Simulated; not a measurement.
# SiF4, PBE: a self-consistent calculation at fixed positions

Program: an electronic-structure code (development build), plane waves with its own PAW datasets. The cell is strained, with displaced atoms. It was generated, and needn't be a real material.

## Input

Lengths are in Å, energies in eV and positions fractional. Keys for the starting density, mixing and convergence are left out.

```yaml
crystal:
  lattice:
    - [-2.816989, 2.895268, 2.695327]
    - [2.840351, -2.902323, 2.725744]
    - [2.701269, 2.786603, -2.702382]
  atoms:
    - { symbol: Si, position: [0.020878, 0.040069, 0.036233] }
    - { symbol: F, position: [0.348402, 0.33947, 0.365601] }
    - { symbol: F, position: [0.6563, 0.036638, 0.032554] }
    - { symbol: F, position: [0.006732, 0.004067, 0.656719] }
    - { symbol: F, position: [0.975668, 0.672397, 0.009784] }
kpoints:
  mp_grid: { grid: [5, 5, 5], shift: [0.5, 0.5, 0.5] }
magnetization:
  spin_polarized: false
scf:
  occupations: { method: gaussian, width: 0.0573 }
  lower_state_search: "off"
hamiltonian:
  pseudopotentials: { kind: paw }
  xc: pbe
basis:
  ecutwfc: 420
```

## Result

- Free energy: -3872.9249 eV per cell, -774.5850 eV per atom (its zero depends on the PAW datasets)
- Energy extrapolated to zero smearing: -3872.9249 eV per cell
- Valence electrons: 32
- k-points at the start of the run: 63
- Spin: not polarised

Electrons near each atom are the smooth valence density's integral over a sphere (radii in Å: Si 1.40, F 0.96). The spheres may overlap, only waves up to 11 Å⁻¹ are summed, and the values aren't ionic charges.

| Atom | Electrons |
|---|---|
| Si 1 | 6.58 |
| F 2 | 6.82 |
| F 3 | 6.69 |
| F 4 | 6.70 |
| F 5 | 6.73 |

Long-wave Fourier components of the smooth valence density, as its integral over the cell times exp(-iG·r), in electrons:

| h k l | d, Å | Re | Im |
|---|---|---|---|
| 1 -1 0 | 4.049 | 7.24 | -1.89 |
| 0 1 -1 | 3.925 | 6.85 | 1.03 |
| 1 0 0 | 3.917 | 6.63 | 0.62 |
| 0 1 0 | 3.890 | 7.31 | -1.63 |
| 0 0 1 | 3.885 | 6.00 | -1.38 |
| 1 0 -1 | 3.858 | 5.43 | 1.43 |
| 1 -1 1 | 2.839 | -10.9 | 0.04 |
| 1 -1 -1 | 2.769 | -11.3 | -2.29 |
| 1 1 -1 | 2.711 | -10.7 | -0.50 |
| 1 -2 1 | 2.328 | -4.10 | 9.51 |
| 2 -1 0 | 2.317 | 0.43 | -13.0 |
| 1 -2 0 | 2.300 | -4.45 | 9.82 |
| 2 -1 -1 | 2.285 | 1.78 | -12.4 |
| 1 0 1 | 2.261 | -0.32 | 12.7 |

This state isn't known to be the ground state.
